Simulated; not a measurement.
# I4Au4, r2SCAN: a self-consistent calculation at fixed positions

Program: an electronic-structure code (development build), plane waves with its own PAW datasets. The cell is a slab in vacuum. It was generated, and needn't be a real material.

## Input

Lengths are in Å, energies in eV and positions fractional. Keys for the starting density, mixing and convergence are left out.

```yaml
crystal:
  lattice:
    - [4.490211, 0.0, 0.0]
    - [-0.014729, -4.56274, 0.0]
    - [0.0, 0.0, 22.526639]
  atoms:
    - { symbol: I, position: [0.929524, 0.432132, 0.215793] }
    - { symbol: I, position: [0.893049, 0.382856, 0.474562] }
    - { symbol: I, position: [0.459285, 0.963154, 0.044475] }
    - { symbol: I, position: [0.457253, 0.935309, 0.327078] }
    - { symbol: Au, position: [0.931427, 0.957948, 0.136178] }
    - { symbol: Au, position: [0.918225, 0.886287, 0.395251] }
    - { symbol: Au, position: [0.436763, 0.442708, 0.13681] }
    - { symbol: Au, position: [0.391893, 0.387589, 0.393374] }
kpoints:
  mp_grid: { grid: [4, 4, 1], shift: [0.0, 0.0, 0.0] }
magnetization:
  spin_polarized: false
scf:
  occupations: { method: gaussian, width: 0.0562 }
  lower_state_search: "off"
hamiltonian:
  pseudopotentials: { kind: paw }
  xc: r2scan
basis:
  ecutwfc: 500
```

## Result

- Free energy: -82764.5249 eV per cell, -10345.5656 eV per atom (its zero depends on the PAW datasets)
- Energy extrapolated to zero smearing: -82764.5249 eV per cell
- Valence electrons: 144
- k-points at the start of the run: 10
- Spin: not polarised

Electrons near each atom are the smooth valence density's integral over a sphere (radii in Å: I 1.40, Au 1.40). The spheres may overlap, only waves up to 11 Å⁻¹ are summed, and the values aren't ionic charges.

| Atom | Electrons |
|---|---|
| I 1 | 15.05 |
| I 2 | 15.07 |
| I 3 | 15.00 |
| I 4 | 15.19 |
| Au 5 | 17.68 |
| Au 6 | 17.85 |
| Au 7 | 17.68 |
| Au 8 | 17.85 |

Long-wave Fourier components of the smooth valence density, as its integral over the cell times exp(-iG·r), in electrons:

| h k l | d, Å | Re | Im |
|---|---|---|---|
| 0 0 1 | 22.527 | -9.68 | -90.2 |
| 0 0 2 | 11.263 | 8.80 | 2.40 |
| 0 0 3 | 7.509 | -12.4 | -55.1 |
| 0 0 4 | 5.632 | -38.3 | 17.7 |
| 0 1 0 | 4.563 | 3.54 | -7.41 |
| 0 0 5 | 4.505 | 13.3 | 14.2 |
| 1 0 0 | 4.490 | -2.00 | 5.39 |
| 0 1 1 | 4.472 | 11.6 | 5.86 |
| 0 1 -1 | 4.472 | 16.4 | 8.11 |
| 1 0 1 | 4.404 | -13.3 | -5.58 |
| 1 0 -1 | 4.404 | -16.9 | -7.41 |
| 0 1 2 | 4.229 | 2.29 | 1.05 |
| 0 1 -2 | 4.229 | 9.14 | -7.53 |
| 1 0 2 | 4.171 | -0.45 | -2.27 |

This state isn't known to be the ground state.
